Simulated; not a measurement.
# ScO3H3, PBE: a self-consistent calculation at fixed positions

Program: an electronic-structure code (development build), plane waves with its own PAW datasets. The system is an isolated atom, molecule or cluster in a periodic box.

## Input

Lengths are in Å, energies in eV and positions fractional. Keys for the starting density, mixing and convergence are left out.

```yaml
crystal:
  lattice:
    - [11.94812, 0.0, 0.0]
    - [0.0, 11.047796, 0.0]
    - [0.0, 0.0, 12.202316]
  atoms:
    - { symbol: Sc, position: [0.452667867, 0.391728904, 0.564776847] }
    - { symbol: O, position: [0.355831354, 0.538527685, 0.651581239] }
    - { symbol: H, position: [0.363142216, 0.615170703, 0.614668016] }
    - { symbol: O, position: [0.629937544, 0.445550155, 0.566970032] }
    - { symbol: H, position: [0.644168646, 0.530461615, 0.535645639] }
    - { symbol: O, position: [0.390750875, 0.384829297, 0.390176113] }
    - { symbol: H, position: [0.402963547, 0.463133579, 0.348418761] }
kpoints:
  mp_grid: { grid: [1, 1, 1], shift: [0.0, 0.0, 0.0] }
magnetization:
  spin_polarized: false
scf:
  occupations: { method: fermi_dirac }
  lower_state_search: "off"
hamiltonian:
  pseudopotentials: { kind: paw }
  xc: pbe
basis:
  ecutwfc: 420
```

## Result

- Free energy: -3885.8667 eV per cell, -555.1238 eV per atom (its zero depends on the PAW datasets)
- Energy extrapolated to zero smearing: -3885.8666 eV per cell
- Valence electrons: 32
- k-points at the start of the run: 1
- Spin: not polarised

Electrons near each atom are the smooth valence density's integral over a sphere (radii in Å: Sc 1.40, O 0.95, H 0.66). The spheres may overlap, only waves up to 11 Å⁻¹ are summed, and the values aren't ionic charges.

| Atom | Electrons |
|---|---|
| Sc 1 | 9.28 |
| O 2 | 5.73 |
| H 3 | 1.06 |
| O 4 | 5.67 |
| H 5 | 0.91 |
| O 6 | 5.67 |
| H 7 | 0.94 |

Long-wave Fourier components of the smooth valence density, as its integral over the cell times exp(-iG·r), in electrons:

| h k l | d, Å | Re | Im |
|---|---|---|---|
| 0 0 1 | 12.202 | -25.1 | 7.55 |
| 1 0 0 | 11.948 | -24.0 | -7.64 |
| 0 1 0 | 11.048 | -26.6 | -10.3 |
| 1 0 1 | 8.537 | 19.7 | -0.84 |
| 1 0 -1 | 8.537 | 18.6 | 9.53 |
| 0 1 1 | 8.190 | 19.4 | 1.93 |
| 0 1 -1 | 8.190 | 22.1 | 16.4 |
| 1 1 0 | 8.112 | 18.3 | 14.7 |
| 1 -1 0 | 8.112 | 21.1 | -3.05 |
| 1 1 1 | 6.755 | -14.7 | -3.11 |
| 1 1 -1 | 6.755 | -13.9 | -18.6 |
| 1 -1 1 | 6.755 | -18.3 | 6.79 |
| 1 -1 -1 | 6.755 | -15.5 | 2.77 |
| 0 0 2 | 6.101 | 9.66 | -10.8 |

This state isn't known to be the ground state.
